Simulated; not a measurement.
# Fe2C2O6, r2SCAN: a self-consistent calculation at fixed positions

Program: an electronic-structure code (development build), plane waves with its own PAW datasets. The cell matches entry 5000036 of the Crystallography Open Database, at 0.981 times its volume per atom.

## Input

Lengths are in Å, energies in eV and positions fractional. Keys for the starting density, mixing and convergence are left out.

```yaml
crystal:
  lattice:
    - [2.33111176, 1.34586973, 5.09443021]
    - [-2.33111176, 1.34586973, 5.09443021]
    - [0.0, -2.69173946, 5.09443021]
  atoms:
    - { symbol: Fe, position: [0.0, 0.0, 0.0] }
    - { symbol: Fe, position: [0.5, 0.5, 0.5] }
    - { symbol: C, position: [0.25, 0.25, 0.25] }
    - { symbol: C, position: [0.75, 0.75, 0.75] }
    - { symbol: O, position: [0.52427, 0.97573, 0.25] }
    - { symbol: O, position: [0.25, 0.52427, 0.97573] }
    - { symbol: O, position: [0.97573, 0.25, 0.52427] }
    - { symbol: O, position: [0.47573, 0.02427, 0.75] }
    - { symbol: O, position: [0.75, 0.47573, 0.02427] }
    - { symbol: O, position: [0.02427, 0.75, 0.47573] }
kpoints:
  mp_grid: { grid: [5, 5, 5], shift: [0.5, 0.5, 0.5] }
magnetization:
  spin_polarized: false
scf:
  occupations: { method: fermi_dirac, width: 0.0467 }
  lower_state_search: "off"
hamiltonian:
  pseudopotentials: { kind: paw }
  xc: r2scan
basis:
  ecutwfc: 500
```

## Result

- Free energy: -12882.3226 eV per cell, -1288.2323 eV per atom (its zero depends on the PAW datasets)
- Energy extrapolated to zero smearing: -12882.3226 eV per cell
- Valence electrons: 76
- k-points at the start of the run: 19
- Spin: not polarised

Electrons near each atom are the smooth valence density's integral over a sphere (radii in Å: Fe 1.40, C 1.06, O 0.95). The spheres may overlap, only waves up to 11 Å⁻¹ are summed, and the values aren't ionic charges.

| Atom | Electrons |
|---|---|
| Fe 1 | 15.43 |
| Fe 2 | 15.43 |
| C 3 | 6.02 |
| C 4 | 6.02 |
| O 5 | 5.99 |
| O 6 | 5.99 |
| O 7 | 5.99 |
| O 8 | 5.99 |
| O 9 | 5.99 |
| O 10 | 5.99 |

Long-wave Fourier components of the smooth valence density, as its integral over the cell times exp(-iG·r), in electrons:

| h k l | d, Å | Re | Im |
|---|---|---|---|
| 0 1 1 | 3.570 | 13.2 | 0.00 |
| 1 0 1 | 3.570 | 13.2 | 0.00 |
| 1 1 0 | 3.570 | 13.2 | 0.00 |
| 1 1 2 | 2.775 | 31.2 | 0.00 |
| 1 2 1 | 2.775 | 31.2 | 0.00 |
| 2 1 1 | 2.775 | 31.2 | 0.00 |
| 2 2 2 | 2.547 | -6.38 | 0.00 |
| 0 1 -1 | 2.331 | 12.9 | 0.00 |
| 1 0 -1 | 2.331 | 12.9 | 0.00 |
| 1 -1 0 | 2.331 | 12.9 | 0.00 |
| 0 1 2 | 2.120 | -14.8 | 0.00 |
| 1 0 2 | 2.120 | 14.8 | 0.00 |
| 0 2 1 | 2.120 | 14.8 | 0.00 |
| 1 2 0 | 2.120 | -14.8 | 0.00 |

This state isn't known to be the ground state.
